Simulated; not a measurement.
# GdF2, HSE06: a self-consistent calculation at fixed positions

Program: an electronic-structure code (development build), plane waves with its own PAW datasets. The system is an isolated atom, molecule or cluster in a periodic box.

## Input

Lengths are in Å, energies in eV and positions fractional. Keys for the starting density, mixing and convergence are left out.

```yaml
crystal:
  lattice:
    - [13.007861, 0.0, 0.0]
    - [0.0, 13.34355, 0.0]
    - [0.0, 0.0, 16.286843]
  atoms:
    - { symbol: Gd, position: [0.50602069, 0.494037972, 0.501205817], spin: 7 }
    - { symbol: F, position: [0.545246591, 0.55668699, 0.363199253] }
    - { symbol: F, position: [0.454753409, 0.44331301, 0.636800747] }
kpoints:
  mp_grid: { grid: [1, 1, 1], shift: [0, 0, 0] }
magnetization:
  spin_polarized: true
scf:
  occupations: { method: gaussian, width: 0.1147 }
hamiltonian:
  pseudopotentials: { kind: paw }
  xc: hse06
basis:
  ecutwfc: 420
```

## Result

- Free energy: -10950.8710 eV per cell, -3650.2903 eV per atom (its zero depends on the PAW datasets)
- Energy extrapolated to zero smearing: -10950.8710 eV per cell
- Valence electrons: 32
- k-points at the start of the run: 1
- Spin: collinear
- Total spin moment of the cell: about 8.0 μB

Electrons near each atom are the smooth valence density's integral over a sphere (radii in Å: Gd 1.40, F 0.96). The spheres may overlap, only waves up to 11 Å⁻¹ are summed, and the values aren't ionic charges. The spin moments are the program's own, from other spheres that don't overlap.

| Atom | Electrons | Spin moment, μB |
|---|---|---|
| Gd 1 | 15.33 | 7.06 |
| F 2 | 6.64 | -0.02 |
| F 3 | 6.65 | -0.02 |

Long-wave Fourier components of the smooth valence density, as its integral over the cell times exp(-iG·r), in electrons:

| h k l | d, Å | Re | Im |
|---|---|---|---|
| 0 0 1 | 16.287 | -26.3 | 0.12 |
| 0 1 0 | 13.344 | -30.3 | -0.62 |
| 1 0 0 | 13.008 | -30.6 | 0.63 |
| 0 1 1 | 10.322 | 28.9 | 0.49 |
| 0 1 -1 | 10.322 | 21.1 | 0.72 |
| 1 0 1 | 10.164 | 28.3 | -0.73 |
| 1 0 -1 | 10.164 | 22.1 | -0.50 |
| 1 1 0 | 9.314 | 27.6 | -0.01 |
| 1 -1 0 | 9.314 | 30.4 | -1.21 |
| 0 0 2 | 8.143 | 13.4 | -0.22 |
| 1 1 1 | 8.085 | -29.6 | 0.12 |
| 1 1 -1 | 8.085 | -16.5 | -0.10 |
| 1 -1 1 | 8.085 | -24.1 | 1.29 |
| 1 -1 -1 | 8.085 | -25.7 | 1.07 |

This state isn't known to be the ground state.
